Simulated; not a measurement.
# NiF6Cs2, PBE +U: a self-consistent calculation at fixed positions

Program: an electronic-structure code (development build), plane waves with its own PAW datasets. The cell is a known structure type with other elements put in, at an estimated volume. It was generated, and needn't be a real material.

## Input

Lengths are in Å, energies in eV and positions fractional. Keys for the starting density, mixing and convergence are left out.

```yaml
crystal:
  lattice:
    - [3.170324, 5.491157, 0.0]
    - [-3.170324, 5.491157, 0.0]
    - [0.0, 0.0, 4.981439]
  atoms:
    - { symbol: Ni, position: [0.0, 0.0, 0.0] }
    - { symbol: F, position: [0.136, 0.728, 0.2] }
    - { symbol: F, position: [0.136, 0.136, 0.2] }
    - { symbol: F, position: [0.728, 0.136, 0.2] }
    - { symbol: F, position: [0.864, 0.272, 0.8] }
    - { symbol: F, position: [0.272, 0.864, 0.8] }
    - { symbol: F, position: [0.864, 0.864, 0.8] }
    - { symbol: Cs, position: [0.33333, 0.33334, 0.69] }
    - { symbol: Cs, position: [0.66667, 0.66666, 0.31] }
kpoints:
  mp_grid: { grid: [4, 4, 4], shift: [0.0, 0.0, 0.0] }
magnetization:
  spin_polarized: true
scf:
  occupations: { method: gaussian, width: 0.0194 }
hamiltonian:
  pseudopotentials: { kind: paw }
  xc: pbe
  hubbard:
    projectors: all-electron-ortho-atomic
    sites:
      - { species: Ni, l: d, u_eff: 1.01 }
      - { species: F, l: p, u_eff: 0.0 }
    v: [{ species: [Ni, F], l: [d, p], v: 1.43, r_cut: 2.154 }]
basis:
  ecutwfc: 420
```

## Result

- Free energy: -22035.4888 eV per cell, -2448.3876 eV per atom (its zero depends on the PAW datasets)
- Energy extrapolated to zero smearing: -22035.4888 eV per cell
- Valence electrons: 78
- k-points at the start of the run: 13
- Spin: collinear, with every site's spin moment under 0.01 μB

Electrons near each atom are the smooth valence density's integral over a sphere (radii in Å: Ni 1.38, F 0.96, Cs 1.40). The spheres may overlap, only waves up to 11 Å⁻¹ are summed, and the values aren't ionic charges.

| Atom | Electrons |
|---|---|
| Ni 1 | 19.58 |
| F 2 | 6.67 |
| F 3 | 6.67 |
| F 4 | 6.67 |
| F 5 | 6.67 |
| F 6 | 6.67 |
| F 7 | 6.67 |
| Cs 8 | 6.68 |
| Cs 9 | 6.68 |

Long-wave Fourier components of the smooth valence density, as the integral over the cell of the density times exp(-iG·r), in electrons:

| h k l | d, Å | Re | Im |
|---|---|---|---|
| 1 1 0 | 5.491 | 25.4 | 0.00 |
| 0 1 0 | 5.491 | 25.4 | 0.00 |
| 1 0 0 | 5.491 | 25.4 | 0.00 |
| 0 0 1 | 4.981 | 23.4 | 0.00 |
| 1 1 1 | 3.689 | 19.3 | 0.00 |
| 1 1 -1 | 3.689 | 21.1 | 0.00 |
| 0 1 1 | 3.689 | 21.1 | 0.00 |
| 0 1 -1 | 3.689 | 19.3 | 0.00 |
| 1 0 1 | 3.689 | 21.1 | 0.00 |
| 1 0 -1 | 3.689 | 19.3 | 0.00 |
| 1 2 0 | 3.170 | 12.6 | 0.00 |
| 2 1 0 | 3.170 | 12.6 | 0.00 |
| 1 -1 0 | 3.170 | 12.6 | 0.00 |
| 2 2 0 | 2.746 | -2.68 | 0.00 |

This state isn't known to be the ground state.
